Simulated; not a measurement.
# O2Pa2Br6, a composed functional: a self-consistent calculation at fixed positions

Program: an electronic-structure code (development build), plane waves with its own PAW datasets. The cell is disordered. It was generated, and needn't be a real material.

## Input

Lengths are in Å, energies in eV and positions fractional. Keys for the starting density, mixing and convergence are left out.

```yaml
crystal:
  lattice:
    - [5.661639, 0.153162, -0.150339]
    - [0.523854, 6.930302, -0.524405]
    - [0.222929, -0.334783, 7.203648]
  atoms:
    - { symbol: O, position: [0.267763, 0.911466, 0.168723] }
    - { symbol: O, position: [0.564414, 0.153652, 0.859669] }
    - { symbol: Pa, position: [0.760035, 0.783754, 0.008629] }
    - { symbol: Pa, position: [0.055002, 0.259911, 0.986287] }
    - { symbol: Br, position: [0.336277, 0.910339, 0.66601] }
    - { symbol: Br, position: [0.02122, 0.111965, 0.42262] }
    - { symbol: Br, position: [0.363301, 0.576502, 0.262878] }
    - { symbol: Br, position: [0.756598, 0.718494, 0.473515] }
    - { symbol: Br, position: [0.169436, 0.53115, 0.636068] }
    - { symbol: Br, position: [0.659885, 0.371323, 0.627406] }
kpoints:
  mp_grid: { grid: [3, 3, 3], shift: [0.0, 0.5, 0.5] }
magnetization:
  spin_polarized: false
scf:
  occupations: { method: cold, width: 0.1055 }
  lower_state_search: "off"
hamiltonian:
  pseudopotentials: { kind: paw }
  xc: { exchange: { b88: 0.52, rpbe: 0.48 }, correlation: pbe }
basis:
  ecutwfc: 420
```

## Result

- Free energy: -45251.7230 eV per cell, -4525.1723 eV per atom (its zero depends on the PAW datasets)
- Energy extrapolated to zero smearing: -45251.7159 eV per cell
- Valence electrons: 80
- k-points at the start of the run: 14
- Spin: not polarised

Electrons near each atom are the smooth valence density's integral over a sphere (radii in Å: O 0.95, Pa 1.40, Br 1.40). The spheres may overlap, only waves up to 11 Å⁻¹ are summed, and the values aren't ionic charges.

| Atom | Electrons |
|---|---|
| O 1 | 5.34 |
| O 2 | 5.35 |
| Pa 3 | 9.43 |
| Pa 4 | 9.42 |
| Br 5 | 5.98 |
| Br 6 | 5.91 |
| Br 7 | 5.98 |
| Br 8 | 6.02 |
| Br 9 | 5.99 |
| Br 10 | 5.91 |

Long-wave Fourier components of the smooth valence density, as its integral over the cell times exp(-iG·r), in electrons:

| h k l | d, Å | Re | Im |
|---|---|---|---|
| 0 0 1 | 7.163 | 4.34 | 3.93 |
| 0 1 0 | 6.882 | 2.91 | 2.82 |
| 1 0 0 | 5.634 | 2.34 | -1.67 |
| 0 1 -1 | 5.290 | -1.43 | -1.90 |
| 0 1 1 | 4.690 | 14.9 | -4.64 |
| 1 1 0 | 4.603 | -3.28 | -8.29 |
| 1 0 1 | 4.463 | -3.20 | -2.01 |
| 1 0 -1 | 4.395 | 6.56 | 5.79 |
| 1 -1 0 | 4.151 | 2.43 | 3.67 |
| 1 1 -1 | 3.997 | -3.52 | 4.89 |
| 1 1 1 | 3.759 | -14.9 | -5.00 |
| 1 -1 1 | 3.730 | 5.78 | -5.95 |
| 0 0 2 | 3.581 | 8.09 | -4.64 |
| 1 -1 -1 | 3.467 | -3.49 | 11.9 |

This state isn't known to be the ground state.
